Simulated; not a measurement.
# Ba2S4Au4, r2SCAN: a self-consistent calculation at fixed positions

Program: an electronic-structure code (development build), plane waves with its own PAW datasets. The cell is a crystal's, with a point defect. It was generated, and needn't be a real material.

## Input

Lengths are in Å, energies in eV and positions fractional. Keys for the starting density, mixing and convergence are left out.

```yaml
crystal:
  lattice:
    - [0.049204, 6.441684, -0.006914]
    - [6.507076, 0.049204, -0.01216]
    - [3.290307, 3.252362, -6.515134]
  atoms:
    - { symbol: Ba, position: [0.301534, 0.60837, 0.799089] }
    - { symbol: Ba, position: [0.654499, 0.405541, 0.251581] }
    - { symbol: S, position: [0.992051, 0.50003, 0.51827] }
    - { symbol: Au, position: [0.478742, 0.981163, 0.020029] }
    - { symbol: Au, position: [0.990511, 0.980218, 0.545103] }
    - { symbol: Au, position: [0.015219, 0.025246, 0.009027] }
    - { symbol: S, position: [0.177747, 0.35794, 0.207432] }
    - { symbol: S, position: [0.370831, 0.163053, 0.745804] }
    - { symbol: Au, position: [0.884465, 0.563461, 0.803978] }
    - { symbol: S, position: [0.606249, 0.871097, 0.246752] }
kpoints:
  mp_grid: { grid: [3, 3, 3], shift: [0.5, 0.0, 0.0] }
magnetization:
  spin_polarized: false
scf:
  occupations: { method: cold, width: 0.0163 }
hamiltonian:
  pseudopotentials: { kind: paw }
  xc: r2scan
basis:
  ecutwfc: 500
```

## Result

- Free energy: -68211.4192 eV per cell, -6821.1419 eV per atom (its zero depends on the PAW datasets)
- Energy extrapolated to zero smearing: -68211.4192 eV per cell
- Valence electrons: 120
- k-points at the start of the run: 14
- Spin: not polarised

Electrons near each atom are the smooth valence density's integral over a sphere (radii in Å: Ba 1.40, S 1.32, Au 1.40). The spheres may overlap, only waves up to 11 Å⁻¹ are summed, and the values aren't ionic charges.

| Atom | Electrons |
|---|---|
| Ba 1 | 7.45 |
| Ba 2 | 7.35 |
| S 3 | 5.13 |
| Au 4 | 18.04 |
| Au 5 | 17.74 |
| Au 6 | 17.94 |
| S 7 | 5.25 |
| S 8 | 5.52 |
| Au 9 | 18.07 |
| S 10 | 5.60 |

Long-wave Fourier components of the smooth valence density, as its integral over the cell times exp(-iG·r), in electrons:

| h k l | d, Å | Re | Im |
|---|---|---|---|
| 0 0 1 | 6.506 | 21.6 | 13.0 |
| 0 1 1 | 5.828 | 3.64 | -10.5 |
| 0 1 0 | 5.811 | 20.6 | 3.91 |
| 1 0 1 | 5.777 | -12.9 | 13.8 |
| 1 0 0 | 5.768 | 22.5 | 2.57 |
| 1 1 1 | 4.613 | -17.3 | -16.1 |
| 1 -1 0 | 4.543 | 4.92 | -10.5 |
| 1 1 2 | 3.770 | 22.6 | -11.0 |
| 1 1 0 | 3.756 | -5.00 | -7.00 |
| 1 -1 -1 | 3.727 | -24.7 | 3.14 |
| 1 -1 1 | 3.723 | 1.23 | -2.87 |
| 0 1 2 | 3.615 | 42.6 | -20.4 |
| 0 1 -1 | 3.603 | 18.9 | 8.62 |
| 1 0 2 | 3.601 | 9.58 | -7.61 |

This state isn't known to be the ground state.
